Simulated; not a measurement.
# Ga2Na2As4K3Ca, r2SCAN: a self-consistent calculation at fixed positions

Program: an electronic-structure code (development build), plane waves with its own PAW datasets. The cell is a crystal's, with a point defect. It was generated, and needn't be a real material.

## Input

Lengths are in Å, energies in eV and positions fractional. Keys for the starting density, mixing and convergence are left out.

```yaml
crystal:
  lattice:
    - [0.031727, -0.038458, 6.708264]
    - [6.751437, 0.073911, 0.032497]
    - [3.441135, 7.353494, -3.381203]
  atoms:
    - { symbol: Ga, position: [0.753727, 0.513738, 0.997279] }
    - { symbol: Ga, position: [0.234136, 0.497938, 0.99652] }
    - { symbol: Na, position: [0.230226, 0.004776, 0.995691] }
    - { symbol: Na, position: [0.762813, 0.999635, 0.990305] }
    - { symbol: As, position: [0.592216, 0.617898, 0.189788] }
    - { symbol: As, position: [0.385308, 0.405174, 0.769143] }
    - { symbol: As, position: [0.869886, 0.812339, 0.794889] }
    - { symbol: As, position: [0.101529, 0.217702, 0.178024] }
    - { symbol: K, position: [0.808256, 0.423416, 0.639309] }
    - { symbol: K, position: [0.187579, 0.589486, 0.341714] }
    - { symbol: Ca, position: [0.656066, 0.092668, 0.337714] }
    - { symbol: K, position: [0.33386, 0.92574, 0.656686] }
kpoints:
  mp_grid: { grid: [3, 3, 3], shift: [0.0, 0.0, 0.0] }
magnetization:
  spin_polarized: false
scf:
  occupations: { method: fermi_dirac, width: 0.1415 }
  lower_state_search: "off"
hamiltonian:
  pseudopotentials: { kind: paw }
  xc: r2scan
basis:
  ecutwfc: 500
```

## Result

- Free energy: -36471.9069 eV per cell, -3039.3256 eV per atom (its zero depends on the PAW datasets)
- Energy extrapolated to zero smearing: -36471.8165 eV per cell
- Valence electrons: 141
- k-points at the start of the run: 14
- Spin: not polarised

Electrons near each atom are the smooth valence density's integral over a sphere (radii in Å: Ga 1.40, Na 1.40, As 1.40, K 1.40, Ca 1.40). The spheres may overlap, only waves up to 11 Å⁻¹ are summed, and the values aren't ionic charges.

| Atom | Electrons |
|---|---|
| Ga 1 | 11.98 |
| Ga 2 | 11.97 |
| Na 3 | 8.32 |
| Na 4 | 8.34 |
| As 5 | 14.05 |
| As 6 | 13.95 |
| As 7 | 14.12 |
| As 8 | 14.17 |
| K 9 | 7.84 |
| K 10 | 7.85 |
| Ca 11 | 8.26 |
| K 12 | 7.85 |

Long-wave Fourier components of the smooth valence density, as its integral over the cell times exp(-iG·r), in electrons:

| h k l | d, Å | Re | Im |
|---|---|---|---|
| 0 0 1 | 7.296 | 39.4 | 1.70 |
| 0 1 1 | 6.179 | -17.7 | 2.18 |
| 1 0 -1 | 6.122 | 7.36 | 0.28 |
| 0 1 0 | 6.075 | -19.9 | 0.80 |
| 1 0 0 | 6.067 | -1.12 | 0.73 |
| 1 1 0 | 4.781 | -3.90 | 0.61 |
| 1 -1 -1 | 4.735 | 3.98 | -0.88 |
| 1 -1 -2 | 4.016 | -21.9 | 2.18 |
| 1 1 1 | 4.012 | -25.9 | -4.62 |
| 0 1 2 | 3.988 | -4.59 | 4.13 |
| 1 1 -1 | 3.986 | 18.0 | -3.44 |
| 1 0 -2 | 3.960 | 10.7 | -0.41 |
| 1 -1 0 | 3.929 | 23.8 | 5.76 |
| 1 0 1 | 3.916 | 4.27 | 0.30 |

This state isn't known to be the ground state.
